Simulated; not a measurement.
# AuCrS2, a composed functional: a self-consistent calculation at fixed positions

Program: an electronic-structure code (development build), plane waves with its own PAW datasets. The cell is strained, with displaced atoms. It was generated, and needn't be a real material.

## Input

Lengths are in Å, energies in eV and positions fractional. Keys for the starting density, mixing and convergence are left out.

```yaml
crystal:
  lattice:
    - [1.741144, 2.972668, 0.064443]
    - [-1.839199, 3.02928, 0.061017]
    - [-1.799476, 1.177444, 7.119525]
  atoms:
    - { symbol: Au, position: [0.815022, 0.318682, 0.50989] }
    - { symbol: Cr, position: [0.388242, 0.249811, 0.020173], spin: 3.0 }
    - { symbol: S, position: [0.989457, 0.080687, 0.851898] }
    - { symbol: S, position: [0.647649, 0.609367, 0.18051] }
kpoints:
  mp_grid: { grid: [6, 6, 3], shift: [0, 0, 0] }
magnetization:
  spin_polarized: true
scf:
  occupations: { method: fermi_dirac }
hamiltonian:
  pseudopotentials: { kind: paw }
  xc: { preset: r2scan0, exx: 0.325 }
basis:
  ecutwfc: 500
```

## Result

- Free energy: -18353.3511 eV per cell, -4588.3378 eV per atom (its zero depends on the PAW datasets)
- Energy extrapolated to zero smearing: -18353.3511 eV per cell
- Valence electrons: 45
- k-points at the start of the run: 56
- Spin: collinear
- Total spin moment of the cell: about 3.0 μB

Electrons near each atom are the smooth valence density's integral over a sphere (radii in Å: Au 1.40, Cr 1.40, S 1.32). The spheres may overlap, only waves up to 11 Å⁻¹ are summed, and the values aren't ionic charges. The spin moments are the program's own, from other spheres that don't overlap.

| Atom | Electrons | Spin moment, μB |
|---|---|---|
| Au 1 | 17.81 | 0.00 |
| Cr 2 | 13.83 | 2.49 |
| S 3 | 5.59 | -0.06 |
| S 4 | 5.79 | -0.03 |

Long-wave Fourier components of the smooth valence density, as its integral over the cell times exp(-iG·r), in electrons:

| h k l | d, Å | Re | Im |
|---|---|---|---|
| 0 0 1 | 7.096 | 0.70 | -1.08 |
| 0 0 2 | 3.548 | 20.1 | -3.58 |
| 0 1 1 | 3.093 | 7.78 | 4.99 |
| 1 0 0 | 3.010 | -1.42 | 7.05 |
| 0 1 0 | 2.977 | -4.60 | -19.4 |
| 1 1 0 | 2.951 | 3.91 | -5.22 |
| 1 1 1 | 2.918 | -12.2 | 16.9 |
| 1 0 -1 | 2.897 | -10.8 | -19.7 |
| 0 1 2 | 2.713 | -5.10 | -15.0 |
| 1 0 1 | 2.661 | -9.85 | -10.4 |
| 1 1 -1 | 2.566 | -11.2 | 9.91 |
| 1 1 2 | 2.501 | 0.96 | 2.29 |
| 0 1 -1 | 2.493 | 3.23 | -1.44 |
| 1 0 -2 | 2.442 | -2.76 | -0.72 |

This state isn't known to be the ground state. A hybrid can settle in a wrong state on a partly filled d or f shell, so these values are doubtful.
